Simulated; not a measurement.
# Bi2Mg2Ba, PBE with spin-orbit coupling: a self-consistent calculation at fixed positions

Program: an electronic-structure code (development build), plane waves with its own PAW datasets. The cell is strained, with displaced atoms. It was generated, and needn't be a real material.

## Input

Lengths are in Å, energies in eV and positions fractional. Keys for the starting density, mixing and convergence are left out.

```yaml
crystal:
  lattice:
    - [2.529831, 4.239777, -0.034522]
    - [-2.420803, 4.17683, -0.00873]
    - [-0.043623, -0.042236, 8.44739]
  atoms:
    - { symbol: Bi, position: [0.325716, 0.313641, 0.233391] }
    - { symbol: Bi, position: [0.665306, 0.655722, 0.731791] }
    - { symbol: Mg, position: [0.323299, 0.355142, 0.61763] }
    - { symbol: Mg, position: [0.635895, 0.650255, 0.366973] }
    - { symbol: Ba, position: [0.000343, 0.993467, 0.00391] }
kpoints:
  mp_grid: { grid: [4, 4, 2], shift: [0.0, 0.5, 0.0] }
magnetization:
  noncollinear: true
  spin_orbit: true
scf:
  occupations: { method: fermi_dirac }
hamiltonian:
  pseudopotentials: { kind: paw_fr }
  xc: pbe
basis:
  ecutwfc: 420
```

## Result

- Free energy: -34681.7148 eV per cell, -6936.3430 eV per atom (its zero depends on the PAW datasets)
- Energy extrapolated to zero smearing: -34681.7128 eV per cell
- Valence electrons: 60
- k-points at the start of the run: 16
- Spin: spinor wavefunctions, with every site's spin moment under 0.01 μB

Electrons near each atom are the smooth valence density's integral over a sphere (radii in Å: Bi 1.40, Mg 1.40, Ba 1.40). The spheres may overlap, only waves up to 11 Å⁻¹ are summed, and the values aren't ionic charges.

| Atom | Electrons |
|---|---|
| Bi 1 | 13.05 |
| Bi 2 | 13.02 |
| Mg 3 | 8.78 |
| Mg 4 | 8.77 |
| Ba 5 | 7.37 |

Long-wave Fourier components of the smooth valence density, as the integral over the cell of the density times exp(-iG·r), in electrons:

| h k l | d, Å | Re | Im |
|---|---|---|---|
| 0 0 1 | 8.447 | -4.90 | -0.86 |
| 1 0 0 | 4.314 | -13.8 | -1.45 |
| 0 0 2 | 4.223 | -15.5 | -4.95 |
| 0 1 0 | 4.219 | -14.3 | -0.61 |
| 1 1 0 | 4.207 | -11.3 | -1.81 |
| 1 0 -1 | 3.864 | 19.5 | -1.58 |
| 1 0 1 | 3.821 | 2.63 | 0.14 |
| 1 1 -1 | 3.781 | 2.15 | 0.94 |
| 0 1 1 | 3.780 | 3.17 | -2.98 |
| 0 1 -1 | 3.769 | 19.9 | 0.22 |
| 1 1 1 | 3.751 | 14.3 | 2.86 |
| 1 0 -2 | 3.039 | 22.8 | -0.89 |
| 1 0 2 | 2.997 | -0.42 | -0.88 |
| 1 1 -2 | 2.995 | -1.21 | -0.72 |

This state isn't known to be the ground state.
